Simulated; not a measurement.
# SiAu4SrLi2, a composed functional: a self-consistent calculation at fixed positions

Program: an electronic-structure code (development build), plane waves with its own PAW datasets. The cell is a known structure type with other elements put in, then strained and with its atoms displaced. It was generated, and needn't be a real material.

## Input

Lengths are in Å, energies in eV and positions fractional. Keys for the starting density, mixing and convergence are left out.

```yaml
crystal:
  lattice:
    - [-3.110323, 3.166015, 3.687799]
    - [3.070149, -3.157285, 3.646523]
    - [3.076744, 3.123705, -3.680431]
  atoms:
    - { symbol: Si, position: [0.501083, 0.50163, 0.989432] }
    - { symbol: Au, position: [0.159864, 0.547268, 0.044987] }
    - { symbol: Au, position: [0.462087, 0.455786, 0.609267] }
    - { symbol: Au, position: [0.538005, 0.142621, 0.005315] }
    - { symbol: Au, position: [0.861767, 0.872721, 0.39824] }
    - { symbol: Sr, position: [0.03255, 0.004822, 0.03286] }
    - { symbol: Li, position: [0.783318, 0.262319, 0.514949] }
    - { symbol: Li, position: [0.25591, 0.750132, 0.486182] }
kpoints:
  mp_grid: { grid: [4, 4, 4], shift: [0.5, 0.5, 0.0] }
magnetization:
  spin_polarized: false
scf:
  occupations: { method: fermi_dirac, width: 0.1354 }
  lower_state_search: "off"
hamiltonian:
  pseudopotentials: { kind: paw }
  xc: { exchange: b88, correlation: pbe }
basis:
  ecutwfc: 420
```

## Result

- Free energy: -57365.9051 eV per cell, -7170.7381 eV per atom (its zero depends on the PAW datasets)
- Energy extrapolated to zero smearing: -57365.8422 eV per cell
- Valence electrons: 96
- k-points at the start of the run: 32
- Spin: not polarised

Electrons near each atom are the smooth valence density's integral over a sphere (radii in Å: Si 1.40, Au 1.40, Sr 1.40, Li 1.40). The spheres may overlap, only waves up to 11 Å⁻¹ are summed, and the values aren't ionic charges.

| Atom | Electrons |
|---|---|
| Si 1 | 5.57 |
| Au 2 | 18.17 |
| Au 3 | 18.24 |
| Au 4 | 18.11 |
| Au 5 | 18.13 |
| Sr 6 | 8.27 |
| Li 7 | 3.52 |
| Li 8 | 3.98 |

Long-wave Fourier components of the smooth valence density, as its integral over the cell times exp(-iG·r), in electrons:

| h k l | d, Å | Re | Im |
|---|---|---|---|
| 1 0 0 | 4.780 | -6.99 | -2.70 |
| 0 1 -1 | 4.769 | -7.70 | 0.13 |
| 1 0 -1 | 4.736 | -4.70 | 1.98 |
| 0 1 0 | 4.686 | -4.80 | -0.87 |
| 1 -1 0 | 4.420 | 10.9 | 0.26 |
| 0 0 1 | 4.372 | 9.88 | -5.33 |
| 1 1 -1 | 3.667 | -21.9 | -0.28 |
| 1 -1 1 | 3.145 | -25.3 | 1.14 |
| 1 -1 -1 | 3.073 | -29.9 | -3.70 |
| 2 0 -1 | 2.835 | 7.53 | -37.6 |
| 1 1 -2 | 2.818 | 1.85 | 31.8 |
| 0 2 -1 | 2.809 | 7.25 | -33.3 |
| 1 1 0 | 2.801 | 9.47 | 35.3 |
| 2 -1 0 | 2.632 | 9.34 | 19.3 |

This state isn't known to be the ground state.
